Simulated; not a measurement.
# O6Sr2ReDy, r2SCAN: a self-consistent calculation at fixed positions

Program: an electronic-structure code (development build), plane waves with its own PAW datasets. The cell is a slab in vacuum. It was generated, and needn't be a real material.

## Input

Lengths are in Å, energies in eV and positions fractional. Keys for the starting density, mixing and convergence are left out.

```yaml
crystal:
  lattice:
    - [5.738815, 0.0, 0.0]
    - [2.841396, -4.978997, 0.0]
    - [0.0, 0.0, 14.418115]
  atoms:
    - { symbol: O, position: [0.357897, 0.383126, 0.122583] }
    - { symbol: O, position: [0.566709, 0.030883, 0.281736] }
    - { symbol: O, position: [0.030431, 0.067588, 0.277136] }
    - { symbol: O, position: [0.879868, 0.378618, 0.121584] }
    - { symbol: O, position: [0.050084, 0.532772, 0.28711] }
    - { symbol: O, position: [0.356546, 0.874235, 0.120216] }
    - { symbol: Sr, position: [0.538737, 0.538138, 0.287016] }
    - { symbol: Sr, position: [0.881115, 0.870072, 0.127742] }
    - { symbol: Re, position: [0.202036, 0.236534, 0.207587] }
    - { symbol: Dy, position: [0.544771, 0.509297, 0.037371] }
kpoints:
  mp_grid: { grid: [4, 4, 1], shift: [0.5, 0.0, 0.0] }
magnetization:
  spin_polarized: false
scf:
  occupations: { method: fermi_dirac, width: 0.0309 }
  lower_state_search: standard
hamiltonian:
  pseudopotentials: { kind: paw }
  xc: r2scan
basis:
  ecutwfc: 500
```

## Result

- Free energy: -32021.3889 eV per cell, -3202.1389 eV per atom (its zero depends on the PAW datasets)
- Energy extrapolated to zero smearing: -32021.3512 eV per cell
- Valence electrons: 91
- k-points at the start of the run: 8
- Spin: not polarised

Electrons near each atom are the smooth valence density's integral over a sphere (radii in Å: O 0.95, Sr 1.40, Re 1.40, Dy 1.40). The spheres may overlap, only waves up to 11 Å⁻¹ are summed, and the values aren't ionic charges.

| Atom | Electrons |
|---|---|
| O 1 | 5.82 |
| O 2 | 5.54 |
| O 3 | 5.61 |
| O 4 | 5.74 |
| O 5 | 5.65 |
| O 6 | 5.66 |
| Sr 7 | 7.91 |
| Sr 8 | 7.97 |
| Re 9 | 14.05 |
| Dy 10 | 18.30 |

Long-wave Fourier components of the smooth valence density, as the integral over the cell of the density times exp(-iG·r), in electrons:

| h k l | d, Å | Re | Im |
|---|---|---|---|
| 0 0 1 | 14.418 | 36.4 | -64.6 |
| 0 0 2 | 7.209 | -18.4 | -30.1 |
| 1 0 0 | 4.984 | -11.0 | -5.36 |
| 0 1 0 | 4.979 | -16.1 | -9.50 |
| 1 1 0 | 4.960 | 6.12 | -8.74 |
| 0 0 3 | 4.806 | 1.99 | -0.90 |
| 1 0 1 | 4.711 | -20.4 | 0.69 |
| 1 0 -1 | 4.711 | -4.28 | 1.19 |
| 0 1 1 | 4.706 | -24.2 | 2.56 |
| 0 1 -1 | 4.706 | -4.25 | -4.77 |
| 1 1 1 | 4.690 | 7.37 | -0.62 |
| 1 1 -1 | 4.690 | 16.4 | -10.8 |
| 1 0 2 | 4.100 | -19.2 | 13.6 |
| 1 0 -2 | 4.100 | -11.4 | 7.96 |

This state isn't known to be the ground state. Spin polarisation was switched off, and a magnetic state may lie much lower.
